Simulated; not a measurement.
# Re4In2Tl2, r2SCAN: a self-consistent calculation at fixed positions

Program: an electronic-structure code (development build), plane waves with its own PAW datasets. The cell is a known structure type with other elements put in, at an estimated volume. It was generated, and needn't be a real material.

## Input

Lengths are in Å, energies in eV and positions fractional. Keys for the starting density, mixing and convergence are left out.

```yaml
crystal:
  lattice:
    - [-3.70051067, 3.70051067, 3.14958711]
    - [3.70051067, -3.70051067, 3.14958711]
    - [3.70051067, 3.70051067, -3.14958711]
  atoms:
    - { symbol: Re, position: [0.6731, 0.1731, 0.8462] }
    - { symbol: Re, position: [0.1731, 0.3269, 0.5] }
    - { symbol: Re, position: [0.3269, 0.8269, 0.1538] }
    - { symbol: Re, position: [0.8269, 0.6731, 0.5] }
    - { symbol: In, position: [0.25, 0.25, 0.0] }
    - { symbol: In, position: [0.75, 0.75, 0.0] }
    - { symbol: Tl, position: [0.75, 0.25, 0.5] }
    - { symbol: Tl, position: [0.25, 0.75, 0.5] }
kpoints:
  mp_grid: { grid: [4, 4, 4], shift: [0.5, 0.5, 0.5] }
magnetization:
  spin_polarized: false
scf:
  occupations: { method: fermi_dirac }
  lower_state_search: "off"
hamiltonian:
  pseudopotentials: { kind: paw }
  xc: r2scan
basis:
  ecutwfc: 500
```

## Result

- Free energy: -77642.2097 eV per cell, -9705.2762 eV per atom (its zero depends on the PAW datasets)
- Energy extrapolated to zero smearing: -77642.0083 eV per cell
- Valence electrons: 112
- k-points at the start of the run: 11
- Spin: not polarised

Electrons near each atom are the smooth valence density's integral over a sphere (radii in Å: Re 1.40, In 1.40, Tl 1.40). The spheres may overlap, only waves up to 11 Å⁻¹ are summed, and the values aren't ionic charges.

| Atom | Electrons |
|---|---|
| Re 1 | 13.60 |
| Re 2 | 13.60 |
| Re 3 | 13.60 |
| Re 4 | 13.60 |
| In 5 | 11.35 |
| In 6 | 11.35 |
| Tl 7 | 12.20 |
| Tl 8 | 12.20 |

Long-wave Fourier components of the smooth valence density, as its integral over the cell times exp(-iG·r), in electrons:

| h k l | d, Å | Re | Im |
|---|---|---|---|
| 0 0 1 | 5.233 | -9.93 | 0.00 |
| 1 -1 0 | 5.233 | -9.93 | 0.00 |
| 1 -1 -1 | 3.700 | 11.9 | 0.00 |
| 1 -1 1 | 3.700 | 11.9 | 0.00 |
| 1 1 -1 | 3.150 | 4.25 | 0.00 |
| 2 -1 -1 | 2.930 | -23.5 | 0.00 |
| 0 1 1 | 2.930 | 23.5 | 0.00 |
| 0 1 -2 | 2.930 | -23.5 | 0.00 |
| 1 0 1 | 2.930 | -23.5 | 0.00 |
| 1 0 -2 | 2.930 | 23.5 | 0.00 |
| 1 -2 0 | 2.930 | -23.5 | 0.00 |
| 1 -2 1 | 2.930 | 23.5 | 0.00 |
| 2 -1 0 | 2.930 | 23.5 | 0.00 |
| 0 2 -1 | 2.699 | -7.86 | 0.00 |

This state isn't known to be the ground state.
